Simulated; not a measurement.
# Ge2Cd2As4, a composed functional: a self-consistent calculation at fixed positions

Program: an electronic-structure code (development build), plane waves with its own PAW datasets. The cell is a known structure type with other elements put in, then strained and with its atoms displaced. It was generated, and needn't be a real material.

## Input

Lengths are in Å, energies in eV and positions fractional. Keys for the starting density, mixing and convergence are left out.

```yaml
crystal:
  lattice:
    - [0.055977, 5.888097, -0.041706]
    - [5.924962, 0.055977, 0.035822]
    - [2.956867, 3.011159, -5.418469]
  atoms:
    - { symbol: Ge, position: [0.49338, 0.490363, 0.018186] }
    - { symbol: Ge, position: [0.236142, 0.733368, 0.519386] }
    - { symbol: Cd, position: [0.94953, 0.020515, 0.020674] }
    - { symbol: Cd, position: [0.778839, 0.261703, 0.486707] }
    - { symbol: As, position: [0.376457, 0.427993, 0.75928] }
    - { symbol: As, position: [0.574077, 0.094102, 0.241524] }
    - { symbol: As, position: [0.881697, 0.835595, 0.725676] }
    - { symbol: As, position: [0.148506, 0.645368, 0.257633] }
kpoints:
  mp_grid: { grid: [2, 2, 2], shift: [0, 0, 0] }
magnetization:
  spin_polarized: false
scf:
  occupations: { method: fermi_dirac }
hamiltonian:
  pseudopotentials: { kind: paw }
  xc: { exchange: pbe, correlation: pbe, exx: { coeff: 0.434 } }
basis:
  ecutwfc: 420
```

## Result

The hybrid ran on the mesh above. Its free energy and density were then corrected to a 4×4×4 mesh, by adding the change that a PBE run showed between the two meshes.

- Free energy: -44544.5784 eV per cell, -5568.0723 eV per atom (its zero depends on the PAW datasets)
- Valence electrons: 128
- k-points at the start of the run: 8
- Spin: not polarised

Electrons near each atom are the smooth valence density's integral over a sphere (radii in Å: Ge 1.40, Cd 1.40, As 1.40). The spheres may overlap, only waves up to 11 Å⁻¹ are summed, and the values aren't ionic charges.

| Atom | Electrons |
|---|---|
| Ge 1 | 13.10 |
| Ge 2 | 13.46 |
| Cd 3 | 18.94 |
| Cd 4 | 18.75 |
| As 5 | 14.28 |
| As 6 | 14.50 |
| As 7 | 14.37 |
| As 8 | 14.27 |

Long-wave Fourier components of the smooth valence density, as its integral over the cell times exp(-iG·r), in electrons:

| h k l | d, Å | Re | Im |
|---|---|---|---|
| 0 0 1 | 5.415 | -1.25 | -3.70 |
| 0 1 0 | 5.225 | 0.43 | 0.31 |
| 1 0 1 | 5.204 | -3.45 | 1.91 |
| 0 1 1 | 5.170 | 1.22 | -9.30 |
| 1 0 0 | 5.141 | 4.92 | 4.91 |
| 1 1 1 | 4.216 | -0.59 | 5.85 |
| 1 -1 0 | 4.136 | -2.50 | 7.68 |
| 1 1 2 | 3.329 | 51.6 | -42.0 |
| 1 1 0 | 3.324 | 47.0 | 42.5 |
| 1 -1 1 | 3.317 | 45.5 | 43.8 |
| 1 -1 -1 | 3.257 | 46.2 | -33.8 |
| 0 1 -1 | 3.100 | 9.82 | 6.40 |
| 1 0 2 | 3.097 | 10.2 | 9.36 |
| 0 1 2 | 3.066 | 9.41 | -18.1 |

This state isn't known to be the ground state.
